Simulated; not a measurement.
# O6CaBa2W, a composed functional: a self-consistent calculation at fixed positions

Program: an electronic-structure code (development build), plane waves with its own PAW datasets. The cell matches entry 1529016 of the Crystallography Open Database, at 1.024 times its volume per atom.

## Input

Lengths are in Å, energies in eV and positions fractional. Keys for the starting density, mixing and convergence are left out.

```yaml
crystal:
  lattice:
    - [-2.98894503, 2.98894503, 4.23240665]
    - [2.98894503, -2.98894503, 4.23240665]
    - [2.98894503, 2.98894503, -4.23240665]
  atoms:
    - { symbol: O, position: [0.275, 0.211, 0.486] }
    - { symbol: O, position: [0.211, 0.725, 0.936] }
    - { symbol: O, position: [0.725, 0.789, 0.514] }
    - { symbol: O, position: [0.789, 0.275, 0.064] }
    - { symbol: Ca, position: [0.5, 0.5, 0.0] }
    - { symbol: Ba, position: [0.75, 0.25, 0.5] }
    - { symbol: Ba, position: [0.25, 0.75, 0.5] }
    - { symbol: W, position: [0.0, 0.0, 0.0] }
    - { symbol: O, position: [0.223, 0.223, 0.0] }
    - { symbol: O, position: [0.777, 0.777, 0.0] }
kpoints:
  mp_grid: { grid: [4, 4, 4], shift: [0.0, 0.0, 0.0] }
magnetization:
  spin_polarized: false
scf:
  occupations: { method: fermi_dirac }
  lower_state_search: "off"
hamiltonian:
  pseudopotentials: { kind: paw }
  xc: { exchange: r2scan, correlation: pbe }
basis:
  ecutwfc: 500
```

## Result

- Free energy: -27570.6738 eV per cell, -2757.0674 eV per atom (its zero depends on the PAW datasets)
- Energy extrapolated to zero smearing: -27570.6738 eV per cell
- Valence electrons: 80
- k-points at the start of the run: 14
- Spin: not polarised

Electrons near each atom are the smooth valence density's integral over a sphere (radii in Å: O 0.95, Ca 1.40, Ba 1.40, W 1.40). The spheres may overlap, only waves up to 11 Å⁻¹ are summed, and the values aren't ionic charges.

| Atom | Electrons |
|---|---|
| O 1 | 5.71 |
| O 2 | 5.71 |
| O 3 | 5.71 |
| O 4 | 5.71 |
| Ca 5 | 8.88 |
| Ba 6 | 7.35 |
| Ba 7 | 7.35 |
| W 8 | 12.84 |
| O 9 | 5.77 |
| O 10 | 5.77 |

Long-wave Fourier components of the smooth valence density, as the integral over the cell of the density times exp(-iG·r), in electrons:

| h k l | d, Å | Re | Im |
|---|---|---|---|
| 0 1 0 | 4.883 | 5.46 | 0.00 |
| 0 1 -1 | 4.883 | 5.46 | 0.00 |
| 1 0 0 | 4.883 | 5.46 | 0.00 |
| 1 0 -1 | 4.883 | 5.46 | 0.00 |
| 1 1 -1 | 4.232 | 17.0 | 0.00 |
| 0 0 1 | 4.227 | 15.4 | 0.00 |
| 1 -1 0 | 4.227 | 15.4 | 0.00 |
| 0 2 -1 | 2.991 | 10.2 | 0.00 |
| 1 1 0 | 2.991 | 10.2 | 0.00 |
| 1 1 -2 | 2.991 | 10.2 | 0.00 |
| 2 0 -1 | 2.991 | 10.2 | 0.00 |
| 1 -1 1 | 2.989 | 11.8 | 0.00 |
| 1 -1 -1 | 2.989 | 11.8 | 0.00 |
| 1 2 -2 | 2.552 | -2.40 | 0.00 |

This state isn't known to be the ground state.
